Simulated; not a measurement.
# Mo2Ta2N2, PBE +U with spin-orbit coupling: a self-consistent calculation at fixed positions

Program: an electronic-structure code (development build), plane waves with its own PAW datasets. The cell matches entry 1525430 of the Crystallography Open Database, at 1.007 times its volume per atom.

## Input

Lengths are in Å, energies in eV and positions fractional. Keys for the starting density, mixing and convergence are left out.

```yaml
crystal:
  lattice:
    - [3.088619, 0.0, 0.0]
    - [0.0, 3.088619, 0.0]
    - [0.0, 0.0, 7.819289]
  atoms:
    - { symbol: Mo, position: [0.0, 0.5, 0.9], spin: 2, spin_axis: [0.0, 0.0, 1.0] }
    - { symbol: Mo, position: [0.5, 0.0, 0.1], spin: 2, spin_axis: [0.0, 0.0, 1.0] }
    - { symbol: Ta, position: [0.0, 0.5, 0.335] }
    - { symbol: Ta, position: [0.5, 0.0, 0.665] }
    - { symbol: "N", position: [0.0, 0.5, 0.617] }
    - { symbol: "N", position: [0.5, 0.0, 0.383] }
kpoints:
  mp_grid: { grid: [6, 6, 3], shift: [0.5, 0.5, 0.0] }
magnetization:
  noncollinear: true
  spin_orbit: true
scf:
  occupations: { method: fermi_dirac }
hamiltonian:
  pseudopotentials: { kind: paw_fr }
  xc: pbe
  hubbard:
    projectors: all-electron-ortho-atomic
    sites: [{ species: Mo, l: d, u: 3.29, j: 0.95 }]
basis:
  ecutwfc: 420
```

## Result

- Free energy: -30590.8694 eV per cell, -5098.4782 eV per atom (its zero depends on the PAW datasets)
- Energy extrapolated to zero smearing: -30590.8352 eV per cell
- Valence electrons: 64
- k-points at the start of the run: 12
- Spin: spinor wavefunctions, with every site's spin moment under 0.01 μB

Electrons near each atom are the smooth valence density's integral over a sphere (radii in Å: Mo 1.40, Ta 1.40, N 1.02). The spheres may overlap, only waves up to 11 Å⁻¹ are summed, and the values aren't ionic charges.

| Atom | Electrons |
|---|---|
| Mo 1 | 12.97 |
| Mo 2 | 12.97 |
| Ta 3 | 11.50 |
| Ta 4 | 11.50 |
| N 5 | 5.08 |
| N 6 | 5.08 |

Eigenvalues of the Hubbard occupation matrices (spin and orbital together):

- Mo 1 4d: 0.37 0.37 0.44 0.44 0.56 0.56 0.63 0.63 0.64 0.64
- Mo 2 4d: 0.37 0.37 0.44 0.44 0.56 0.56 0.63 0.63 0.64 0.64

Long-wave Fourier components of the smooth valence density, as its integral over the cell times exp(-iG·r), in electrons:

| h k l | d, Å | Re | Im |
|---|---|---|---|
| 0 0 1 | 7.819 | 1.88 | 0.00 |
| 0 0 2 | 3.910 | -1.36 | 0.00 |
| 0 1 1 | 2.873 | 0.00 | -2.28 |
| 0 1 -1 | 2.873 | 0.00 | 2.28 |
| 1 0 1 | 2.873 | 0.00 | 2.28 |
| 1 0 -1 | 2.873 | 0.00 | -2.28 |
| 0 0 3 | 2.606 | 10.2 | 0.00 |
| 0 1 2 | 2.424 | 0.00 | -14.3 |
| 0 1 -2 | 2.424 | 0.00 | 14.3 |
| 1 0 2 | 2.424 | 0.00 | 14.3 |
| 1 0 -2 | 2.424 | 0.00 | -14.3 |
| 1 1 0 | 2.184 | -23.0 | 0.00 |
| 1 -1 0 | 2.184 | -23.0 | 0.00 |
| 1 1 1 | 2.103 | -0.34 | 0.00 |

This state isn't known to be the ground state.
